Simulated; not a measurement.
# ReBr6K2, a composed functional: a self-consistent calculation at fixed positions

Program: an electronic-structure code (development build), plane waves with its own PAW datasets. The cell is strained, with displaced atoms. It was generated, and needn't be a real material.

## Input

Lengths are in Å, energies in eV and positions fractional. Keys for the starting density, mixing and convergence are left out.

```yaml
crystal:
  lattice:
    - [0.112029, 5.150775, 5.182461]
    - [5.336226, -0.085821, 5.380311]
    - [5.163402, 5.175801, 0.087003]
  atoms:
    - { symbol: Re, position: [0.969253, 0.003439, 0.992403] }
    - { symbol: Br, position: [0.759606, 0.242889, 0.225602] }
    - { symbol: Br, position: [0.211918, 0.759225, 0.269918] }
    - { symbol: Br, position: [0.21746, 0.741461, 0.78466] }
    - { symbol: Br, position: [0.759932, 0.233355, 0.782849] }
    - { symbol: Br, position: [0.265714, 0.244966, 0.74505] }
    - { symbol: Br, position: [0.758224, 0.756813, 0.245309] }
    - { symbol: K, position: [0.246134, 0.240838, 0.248509] }
    - { symbol: K, position: [0.759083, 0.736944, 0.749558] }
kpoints:
  mp_grid: { grid: [3, 3, 3], shift: [0.0, 0.5, 0.5] }
magnetization:
  spin_polarized: false
scf:
  occupations: { method: cold, width: 0.1815 }
  lower_state_search: "off"
hamiltonian:
  pseudopotentials: { kind: paw }
  xc: { exchange: r2scan, correlation: pbesol }
basis:
  ecutwfc: 500
```

## Result

- Free energy: -30788.1583 eV per cell, -3420.9065 eV per atom (its zero depends on the PAW datasets)
- Energy extrapolated to zero smearing: -30788.1368 eV per cell
- Valence electrons: 75
- k-points at the start of the run: 14
- Spin: not polarised

Electrons near each atom are the smooth valence density's integral over a sphere (radii in Å: Re 1.40, Br 1.40, K 1.40). The spheres may overlap, only waves up to 11 Å⁻¹ are summed, and the values aren't ionic charges.

| Atom | Electrons |
|---|---|
| Re 1 | 13.71 |
| Br 2 | 6.19 |
| Br 3 | 6.12 |
| Br 4 | 6.19 |
| Br 5 | 6.39 |
| Br 6 | 6.08 |
| Br 7 | 6.21 |
| K 8 | 7.78 |
| K 9 | 7.79 |

Long-wave Fourier components of the smooth valence density, as the integral over the cell of the density times exp(-iG·r), in electrons:

| h k l | d, Å | Re | Im |
|---|---|---|---|
| 0 1 0 | 6.194 | 13.8 | -0.20 |
| 1 1 1 | 6.060 | 13.8 | 2.40 |
| 0 0 1 | 5.926 | 15.0 | 0.35 |
| 1 0 0 | 5.889 | 15.7 | 2.44 |
| 1 1 0 | 5.231 | 7.89 | 4.60 |
| 1 0 1 | 5.205 | 8.38 | 3.76 |
| 0 1 1 | 5.188 | 8.40 | -2.17 |
| 1 2 1 | 3.788 | 13.5 | 2.63 |
| 0 1 -1 | 3.729 | 13.6 | -0.54 |
| 1 -1 0 | 3.695 | 13.6 | -0.12 |
| 1 1 2 | 3.655 | 13.6 | 4.47 |
| 2 1 1 | 3.652 | 12.9 | 6.40 |
| 1 0 -1 | 3.587 | 13.4 | 3.07 |
| 1 2 0 | 3.221 | 7.35 | 1.21 |

This state isn't known to be the ground state.
